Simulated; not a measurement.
# SeTh, r2SCAN: a self-consistent calculation at fixed positions

Program: an electronic-structure code (development build), plane waves with its own PAW datasets. The cell is a crystal's, with a point defect. It was generated, and needn't be a real material.

## Input

Lengths are in Å, energies in eV and positions fractional. Keys for the starting density, mixing and convergence are left out.

```yaml
crystal:
  lattice:
    - [-0.013016, 2.880621, 2.936841]
    - [2.977472, -0.01597, 2.939795]
    - [2.985038, 2.891141, -0.023536]
  atoms:
    - { symbol: Se, position: [0.005094, 0.989627, 0.996315] }
    - { symbol: Th, position: [0.476142, 0.497045, 0.51674] }
kpoints:
  mp_grid: { grid: [5, 5, 5], shift: [0.5, 0.5, 0.5] }
magnetization:
  spin_polarized: false
scf:
  occupations: { method: fermi_dirac }
  lower_state_search: "off"
hamiltonian:
  pseudopotentials: { kind: paw }
  xc: r2scan
basis:
  ecutwfc: 500
```

## Result

- Free energy: -18726.0522 eV per cell, -9363.0261 eV per atom (its zero depends on the PAW datasets)
- Energy extrapolated to zero smearing: -18726.0274 eV per cell
- Valence electrons: 28
- k-points at the start of the run: 63
- Spin: not polarised

Electrons near each atom are the smooth valence density's integral over a sphere (radii in Å: Se 1.40, Th 1.40). The spheres may overlap, only waves up to 11 Å⁻¹ are summed, and the values aren't ionic charges.

| Atom | Electrons |
|---|---|
| Se 1 | 15.40 |
| Th 2 | 8.61 |

Long-wave Fourier components of the smooth valence density, as the integral over the cell of the density times exp(-iG·r), in electrons:

| h k l | d, Å | Re | Im |
|---|---|---|---|
| 0 0 1 | 3.414 | 6.99 | 0.80 |
| 0 1 0 | 3.403 | 6.95 | 0.68 |
| 1 0 0 | 3.398 | 7.02 | -1.11 |
| 1 1 1 | 3.378 | 6.99 | 0.36 |
| 0 1 1 | 2.988 | 14.6 | 0.63 |
| 1 1 0 | 2.950 | 14.4 | 0.97 |
| 1 0 1 | 2.894 | 14.1 | 0.06 |
| 1 0 -1 | 2.107 | 9.51 | -0.12 |
| 1 2 1 | 2.092 | 9.41 | 1.10 |
| 1 -1 0 | 2.081 | 9.33 | -0.63 |
| 1 1 2 | 2.077 | 9.33 | 0.59 |
| 0 1 -1 | 2.075 | 9.32 | 0.49 |
| 2 1 1 | 2.057 | 9.18 | 0.44 |
| 0 1 2 | 1.798 | 6.36 | 0.86 |

This state isn't known to be the ground state.
